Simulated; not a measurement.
# Pd, r2SCAN: a self-consistent calculation at fixed positions

Program: an electronic-structure code (development build), plane waves with its own PAW datasets. The system is an isolated atom, molecule or cluster in a periodic box.

## Input

Lengths are in Å, energies in eV and positions fractional. Keys for the starting density, mixing and convergence are left out.

```yaml
crystal:
  lattice:
    - [9.274343, 0.0, 0.0]
    - [0.0, 9.274343, 0.0]
    - [0.0, 0.0, 9.274343]
  atoms:
    - { symbol: Pd, position: [0.5, 0.5, 0.5], spin: 2.0 }
kpoints:
  mp_grid: { grid: [1, 1, 1], shift: [0.0, 0.0, 0.0] }
magnetization:
  spin_polarized: true
scf:
  occupations: { method: gaussian, width: 0.0236 }
hamiltonian:
  pseudopotentials: { kind: paw }
  xc: r2scan
basis:
  ecutwfc: 500
```

## Result

- Free energy: -6981.6546 eV per cell, -6981.6546 eV per atom (its zero depends on the PAW datasets)
- Energy extrapolated to zero smearing: -6981.6546 eV per cell
- Valence electrons: 18
- k-points at the start of the run: 1 (the crystal's symmetry wasn't imposed)
- Spin: collinear, with every site's spin moment under 0.01 μB

Electrons near each atom are the smooth valence density's integral over a sphere (radii in Å: Pd 1.40). The spheres may overlap, only waves up to 11 Å⁻¹ are summed, and the values aren't ionic charges.

| Atom | Electrons |
|---|---|
| Pd 1 | 17.03 |

Long-wave Fourier components of the smooth valence density, as its integral over the cell times exp(-iG·r), in electrons:

| h k l | d, Å | Re | Im |
|---|---|---|---|
| 0 0 1 | 9.274 | -17.1 | 0.00 |
| 0 1 0 | 9.274 | -17.1 | 0.00 |
| 1 0 0 | 9.274 | -17.1 | 0.00 |
| 0 1 1 | 6.558 | 16.4 | 0.00 |
| 0 1 -1 | 6.558 | 16.4 | 0.00 |
| 1 0 1 | 6.558 | 16.4 | 0.00 |
| 1 0 -1 | 6.558 | 16.4 | 0.00 |
| 1 1 0 | 6.558 | 16.4 | 0.00 |
| 1 -1 0 | 6.558 | 16.4 | 0.00 |
| 1 1 1 | 5.354 | -15.6 | 0.00 |
| 1 1 -1 | 5.354 | -15.6 | 0.00 |
| 1 -1 1 | 5.354 | -15.6 | 0.00 |
| 1 -1 -1 | 5.354 | -15.6 | 0.00 |
| 0 0 2 | 4.637 | 14.9 | 0.00 |

This state isn't known to be the ground state.
